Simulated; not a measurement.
# MgN2C2S2Cd, a composed functional: a self-consistent calculation at fixed positions

Program: an electronic-structure code (development build), plane waves with its own PAW datasets. The cell is a crystal's, with a point defect. It was generated, and needn't be a real material.

## Input

Lengths are in Å, energies in eV and positions fractional. Keys for the starting density, mixing and convergence are left out.

```yaml
crystal:
  lattice:
    - [-0.010666, 4.182111, 0.002693]
    - [5.932909, -2.106316, 0.079775]
    - [1.851254, -0.009274, -6.751795]
  atoms:
    - { symbol: Mg, position: [0.00645, 0.001458, 0.001788] }
    - { symbol: "N", position: [0.868452, 0.722476, 0.823164] }
    - { symbol: "N", position: [0.143225, 0.272258, 0.170996] }
    - { symbol: C, position: [0.760025, 0.528406, 0.785516] }
    - { symbol: C, position: [0.240345, 0.478161, 0.221082] }
    - { symbol: S, position: [0.616365, 0.246167, 0.738696] }
    - { symbol: S, position: [0.377564, 0.752477, 0.273066] }
    - { symbol: Cd, position: [0.985655, 0.042572, 0.520313] }
kpoints:
  mp_grid: { grid: [5, 3, 3], shift: [0.5, 0.5, 0.0] }
magnetization:
  spin_polarized: false
scf:
  occupations: { method: fermi_dirac, width: 0.1256 }
  lower_state_search: "off"
hamiltonian:
  pseudopotentials: { kind: paw }
  xc: { exchange: r2scan, correlation: pbe }
basis:
  ecutwfc: 500
```

## Result

- Free energy: -13276.1414 eV per cell, -1659.5177 eV per atom (its zero depends on the PAW datasets)
- Energy extrapolated to zero smearing: -13276.0918 eV per cell
- Valence electrons: 60
- k-points at the start of the run: 23
- Spin: not polarised

Electrons near each atom are the smooth valence density's integral over a sphere (radii in Å: Mg 1.40, N 1.02, C 1.06, S 1.32, Cd 1.40). The spheres may overlap, only waves up to 11 Å⁻¹ are summed, and the values aren't ionic charges.

| Atom | Electrons |
|---|---|
| Mg 1 | 8.62 |
| N 2 | 5.17 |
| N 3 | 4.96 |
| C 4 | 4.38 |
| C 5 | 4.08 |
| S 6 | 5.43 |
| S 7 | 5.43 |
| Cd 8 | 18.65 |

Long-wave Fourier components of the smooth valence density, as its integral over the cell times exp(-iG·r), in electrons:

| h k l | d, Å | Re | Im |
|---|---|---|---|
| 0 0 1 | 6.777 | -4.58 | 2.31 |
| 0 1 0 | 5.738 | 17.8 | -4.63 |
| 0 1 1 | 5.049 | -9.22 | 5.88 |
| 1 -1 0 | 3.935 | 22.9 | 4.86 |
| 1 0 0 | 3.924 | 23.4 | 0.84 |
| 0 1 -1 | 3.920 | -8.91 | 1.83 |
| 1 -1 -1 | 3.540 | -17.5 | -7.30 |
| 1 0 1 | 3.527 | -19.0 | 0.39 |
| 0 0 2 | 3.388 | 6.76 | -3.37 |
| 0 1 2 | 3.303 | 17.0 | -7.84 |
| 1 -1 1 | 3.281 | 9.64 | -3.90 |
| 1 0 -1 | 3.277 | 9.39 | -3.37 |
| 0 2 1 | 2.918 | -1.84 | 7.72 |
| 0 2 0 | 2.869 | 10.8 | -7.27 |

This state isn't known to be the ground state.
